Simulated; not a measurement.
# Br6Ti2Cs2Cl, a composed functional: a self-consistent calculation at fixed positions

Program: an electronic-structure code (development build), plane waves with its own PAW datasets. The cell is a crystal's, with a point defect. It was generated, and needn't be a real material.

## Input

Lengths are in Å, energies in eV and positions fractional. Keys for the starting density, mixing and convergence are left out.

```yaml
crystal:
  lattice:
    - [3.980219, 7.046366, -0.092259]
    - [-3.951257, 7.029644, -0.075517]
    - [-0.013902, -0.08043, 6.524011]
  atoms:
    - { symbol: Br, position: [0.166886, 0.161483, 0.245201] }
    - { symbol: Br, position: [0.83756, 0.327118, 0.740559] }
    - { symbol: Br, position: [0.683887, 0.150079, 0.265103] }
    - { symbol: Br, position: [0.842373, 0.829051, 0.755775] }
    - { symbol: Br, position: [0.160892, 0.677474, 0.245451] }
    - { symbol: Br, position: [0.334669, 0.825102, 0.756335] }
    - { symbol: Ti, position: [0.00523, 0.991047, 0.007452] }
    - { symbol: Ti, position: [0.004559, 0.002938, 0.498541] }
    - { symbol: Cs, position: [0.331029, 0.338622, 0.757638] }
    - { symbol: Cs, position: [0.673831, 0.664327, 0.243871] }
    - { symbol: Cl, position: [0.550657, 0.550228, 0.8131] }
kpoints:
  mp_grid: { grid: [3, 3, 3], shift: [0.0, 0.0, 0.0] }
magnetization:
  spin_polarized: false
scf:
  occupations: { method: fermi_dirac }
  lower_state_search: "off"
hamiltonian:
  pseudopotentials: { kind: paw }
  xc:
    exchange: { pbe: { weight: 1.0, kappa: 0.868, mu: 0.1436 } }
    correlation: pbe
basis:
  ecutwfc: 420
```

## Result

- Free energy: -33668.4149 eV per cell, -3060.7650 eV per atom (its zero depends on the PAW datasets)
- Energy extrapolated to zero smearing: -33668.2440 eV per cell
- Valence electrons: 91
- k-points at the start of the run: 14
- Spin: not polarised

Electrons near each atom are the smooth valence density's integral over a sphere (radii in Å: Br 1.40, Ti 1.40, Cs 1.40, Cl 1.28). The spheres may overlap, only waves up to 11 Å⁻¹ are summed, and the values aren't ionic charges.

| Atom | Electrons |
|---|---|
| Br 1 | 6.06 |
| Br 2 | 6.33 |
| Br 3 | 6.08 |
| Br 4 | 6.06 |
| Br 5 | 6.09 |
| Br 6 | 6.45 |
| Ti 7 | 10.60 |
| Ti 8 | 10.61 |
| Cs 9 | 6.69 |
| Cs 10 | 6.68 |
| Cl 11 | 6.72 |

Long-wave Fourier components of the smooth valence density, as its integral over the cell times exp(-iG·r), in electrons:

| h k l | d, Å | Re | Im |
|---|---|---|---|
| 1 1 0 | 7.036 | 25.9 | -3.57 |
| 1 0 0 | 6.922 | 16.1 | 1.50 |
| 0 1 0 | 6.897 | 15.1 | 3.03 |
| 0 0 1 | 6.522 | 2.81 | 4.86 |
| 1 1 -1 | 4.842 | -0.38 | -4.32 |
| 1 0 -1 | 4.784 | -2.13 | 5.16 |
| 0 1 -1 | 4.759 | -2.02 | 8.54 |
| 1 1 1 | 4.727 | 2.51 | 2.95 |
| 0 1 1 | 4.720 | -2.39 | -3.91 |
| 1 0 1 | 4.710 | -1.94 | -5.91 |
| 2 1 0 | 4.045 | 15.5 | 3.17 |
| 1 2 0 | 4.030 | 15.3 | 4.32 |
| 1 -1 0 | 3.966 | 23.1 | -0.47 |
| 2 2 0 | 3.518 | 2.81 | -4.19 |

This state isn't known to be the ground state.
